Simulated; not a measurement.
# Rb2PbAu3Sb2, a composed functional: a self-consistent calculation at fixed positions

Program: an electronic-structure code (development build), plane waves with its own PAW datasets. The cell is a crystal's, with a point defect. It was generated, and needn't be a real material.

## Input

Lengths are in Å, energies in eV and positions fractional. Keys for the starting density, mixing and convergence are left out.

```yaml
crystal:
  lattice:
    - [3.19141, 5.543838, 0.008705]
    - [-3.176499, 5.535229, 0.020246]
    - [-3.19442, 1.860961, 7.176727]
  atoms:
    - { symbol: Rb, position: [0.50273, 0.009416, 0.536906] }
    - { symbol: Pb, position: [0.107178, 0.796419, 0.261614] }
    - { symbol: Rb, position: [0.94702, 0.070215, 0.737551] }
    - { symbol: Au, position: [0.552891, 0.473353, 0.00192] }
    - { symbol: Au, position: [0.01787, 0.481367, 0.024512] }
    - { symbol: Au, position: [0.494084, 0.057481, 0.946924] }
    - { symbol: Sb, position: [0.249184, 0.477792, 0.739958] }
    - { symbol: Sb, position: [0.694263, 0.503576, 0.253386] }
kpoints:
  mp_grid: { grid: [4, 4, 3], shift: [0.5, 0.5, 0.0] }
magnetization:
  spin_polarized: false
scf:
  occupations: { method: fermi_dirac }
  lower_state_search: "off"
hamiltonian:
  pseudopotentials: { kind: paw }
  xc: { exchange: b88, correlation: pbe }
basis:
  ecutwfc: 420
```

## Result

- Free energy: -71091.0500 eV per cell, -8886.3813 eV per atom (its zero depends on the PAW datasets)
- Energy extrapolated to zero smearing: -71090.9985 eV per cell
- Valence electrons: 119
- k-points at the start of the run: 24
- Spin: not polarised

Electrons near each atom are the smooth valence density's integral over a sphere (radii in Å: Rb 1.40, Pb 1.40, Au 1.40, Sb 1.40). The spheres may overlap, only waves up to 11 Å⁻¹ are summed, and the values aren't ionic charges.

| Atom | Electrons |
|---|---|
| Rb 1 | 7.46 |
| Pb 2 | 11.86 |
| Rb 3 | 7.51 |
| Au 4 | 17.95 |
| Au 5 | 17.78 |
| Au 6 | 18.16 |
| Sb 7 | 13.64 |
| Sb 8 | 13.31 |

Long-wave Fourier components of the smooth valence density, as its integral over the cell times exp(-iG·r), in electrons:

| h k l | d, Å | Re | Im |
|---|---|---|---|
| 0 0 1 | 7.166 | 41.0 | -0.13 |
| 1 1 0 | 5.357 | -4.19 | 9.12 |
| 1 0 0 | 5.353 | -11.2 | -2.56 |
| 0 1 1 | 5.349 | -6.59 | 2.14 |
| 1 1 1 | 4.935 | -27.4 | -11.5 |
| 1 0 -1 | 4.917 | -23.5 | 10.5 |
| 0 1 0 | 4.895 | -25.1 | -4.27 |
| 0 1 2 | 3.860 | 2.06 | -2.53 |
| 1 0 1 | 3.852 | 4.73 | -3.06 |
| 1 1 -1 | 3.847 | 7.96 | 11.5 |
| 0 0 2 | 3.583 | 7.27 | 1.38 |
| 1 1 2 | 3.405 | -28.2 | -4.53 |
| 1 0 -2 | 3.395 | -21.2 | 16.1 |
| 0 1 -1 | 3.381 | -31.0 | -17.2 |

This state isn't known to be the ground state.
